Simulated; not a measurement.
# Si4Ag4Gd2, PBE: a self-consistent calculation at fixed positions

Program: an electronic-structure code (development build), plane waves with its own PAW datasets. The cell is a slab in vacuum. It was generated, and needn't be a real material.

## Input

Lengths are in Å, energies in eV and positions fractional. Keys for the starting density, mixing and convergence are left out.

```yaml
crystal:
  lattice:
    - [5.956924, 0.0, 0.0]
    - [1.351391, -3.902976, 0.0]
    - [0.0, 0.0, 18.539414]
  atoms:
    - { symbol: Si, position: [0.306384, 0.389969, 0.051899] }
    - { symbol: Si, position: [0.576387, 0.205087, 0.248597] }
    - { symbol: Si, position: [0.909398, 0.51159, 0.106294] }
    - { symbol: Si, position: [0.139751, 0.471454, 0.307384] }
    - { symbol: Ag, position: [0.668157, 0.163832, 0.128527] }
    - { symbol: Ag, position: [0.915207, 0.058888, 0.343003] }
    - { symbol: Ag, position: [0.558244, 0.67098, 0.023534] }
    - { symbol: Ag, position: [0.799096, 0.526737, 0.241288] }
    - { symbol: Gd, position: [0.237779, 0.856534, 0.177185] }
    - { symbol: Gd, position: [0.486256, 0.713287, 0.401341] }
kpoints:
  mp_grid: { grid: [3, 5, 1], shift: [0.5, 0.0, 0.0] }
magnetization:
  spin_polarized: false
scf:
  occupations: { method: fermi_dirac }
  lower_state_search: "off"
hamiltonian:
  pseudopotentials: { kind: paw }
  xc: pbe
basis:
  ecutwfc: 420
```

## Result

- Free energy: -51553.6227 eV per cell, -5155.3623 eV per atom (its zero depends on the PAW datasets)
- Energy extrapolated to zero smearing: -51552.7093 eV per cell
- Valence electrons: 128
- k-points at the start of the run: 8
- Spin: not polarised

Electrons near each atom are the smooth valence density's integral over a sphere (radii in Å: Si 1.40, Ag 1.40, Gd 1.40). The spheres may overlap, only waves up to 11 Å⁻¹ are summed, and the values aren't ionic charges.

| Atom | Electrons |
|---|---|
| Si 1 | 3.42 |
| Si 2 | 3.78 |
| Si 3 | 3.48 |
| Si 4 | 3.44 |
| Ag 5 | 18.48 |
| Ag 6 | 18.24 |
| Ag 7 | 18.19 |
| Ag 8 | 18.59 |
| Gd 9 | 15.86 |
| Gd 10 | 15.75 |

Long-wave Fourier components of the smooth valence density, as its integral over the cell times exp(-iG·r), in electrons:

| h k l | d, Å | Re | Im |
|---|---|---|---|
| 0 0 1 | 18.539 | 21.1 | -88.0 |
| 0 0 2 | 9.270 | -16.0 | -9.31 |
| 0 0 3 | 6.180 | 9.03 | -17.4 |
| 1 0 0 | 5.629 | -17.1 | 26.6 |
| 1 0 1 | 5.386 | 3.51 | 4.33 |
| 1 0 -1 | 5.386 | -35.3 | 7.46 |
| 1 0 2 | 4.811 | -27.3 | 3.38 |
| 1 0 -2 | 4.811 | -29.2 | -16.3 |
| 0 0 4 | 4.635 | -11.7 | 0.94 |
| 1 0 3 | 4.162 | -0.90 | 33.3 |
| 1 0 -3 | 4.162 | 1.20 | -13.9 |
| 0 1 0 | 3.903 | 0.14 | 16.3 |
| 1 1 0 | 3.851 | 28.0 | -27.3 |
| 0 1 1 | 3.819 | -1.88 | -3.22 |

This state isn't known to be the ground state.
